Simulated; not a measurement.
# Ho2In2Ag4, PBE: a self-consistent calculation at fixed positions

Program: an electronic-structure code (development build), plane waves with its own PAW datasets. The cell matches entry 1509820 of the Crystallography Open Database, at 1.016 times its volume per atom.

## Input

Lengths are in Å, energies in eV and positions fractional. Keys for the starting density, mixing and convergence are left out.

```yaml
crystal:
  lattice:
    - [3.46528819, 3.46528819, 6.93057638]
    - [6.93057638, 3.46528819, 3.46528819]
    - [3.46528819, 6.93057638, 3.46528819]
  atoms:
    - { symbol: Ho, position: [0.0, 0.0, 0.0], spin: 4.0 }
    - { symbol: Ho, position: [0.5, 0.5, 0.5], spin: -4.0 }
    - { symbol: In, position: [0.25, 0.25, 0.25], spin: 0.0 }
    - { symbol: In, position: [0.75, 0.75, 0.75], spin: 0.0 }
    - { symbol: Ag, position: [0.125, 0.125, 0.125], spin: 0.0 }
    - { symbol: Ag, position: [0.625, 0.625, 0.625], spin: 0.0 }
    - { symbol: Ag, position: [0.375, 0.375, 0.375], spin: 0.0 }
    - { symbol: Ag, position: [0.875, 0.875, 0.875], spin: 0.0 }
kpoints:
  mp_grid: { grid: [4, 4, 4], shift: [0.0, 0.0, 0.0] }
magnetization:
  spin_polarized: true
scf:
  occupations: { method: tetrahedron }
hamiltonian:
  pseudopotentials: { kind: paw }
  xc: pbe
basis:
  ecutwfc: 420
```

## Result

- Free energy: -64199.0456 eV per cell, -8024.8807 eV per atom (its zero depends on the PAW datasets)
- Valence electrons: 144
- k-points at the start of the run: 36 (the crystal's symmetry wasn't imposed)
- Spin: collinear
- Total spin moment of the cell: about 0.0 μB

Electrons near each atom are the smooth valence density's integral over a sphere (radii in Å: Ho 1.40, In 1.40, Ag 1.40). The spheres may overlap, only waves up to 11 Å⁻¹ are summed, and the values aren't ionic charges. The spin moments are the program's own, from other spheres that don't overlap.

| Atom | Electrons | Spin moment, μB |
|---|---|---|
| Ho 1 | 18.91 | 3.60 |
| Ho 2 | 18.91 | -3.60 |
| In 3 | 11.49 | 0.00 |
| In 4 | 11.49 | 0.00 |
| Ag 5 | 18.13 | 0.00 |
| Ag 6 | 18.13 | 0.00 |
| Ag 7 | 18.13 | 0.00 |
| Ag 8 | 18.13 | 0.00 |

Long-wave Fourier components of the smooth valence density, as its integral over the cell times exp(-iG·r), in electrons:

| h k l | d, Å | Re | Im |
|---|---|---|---|
| 1 0 1 | 4.001 | 13.1 | 0.00 |
| 0 1 1 | 4.001 | 13.1 | 0.00 |
| 1 1 0 | 4.001 | 13.1 | 0.00 |
| 2 2 2 | 4.001 | 13.1 | 0.00 |
| 1 1 2 | 3.465 | -8.98 | 0.00 |
| 1 2 1 | 3.465 | -8.99 | 0.00 |
| 2 1 1 | 3.465 | -8.99 | 0.00 |
| 0 1 -1 | 2.450 | 77.6 | 0.00 |
| 1 0 -1 | 2.450 | 77.6 | 0.00 |
| 1 -1 0 | 2.450 | 77.6 | 0.00 |
| 2 3 3 | 2.450 | 77.6 | 0.00 |
| 3 2 3 | 2.450 | 77.6 | 0.00 |
| 3 3 2 | 2.450 | 77.6 | 0.00 |
| 0 0 2 | 2.090 | 9.71 | 0.00 |

This state isn't known to be the ground state. An open f shell has many self-consistent states, and a run often ends in a higher one.
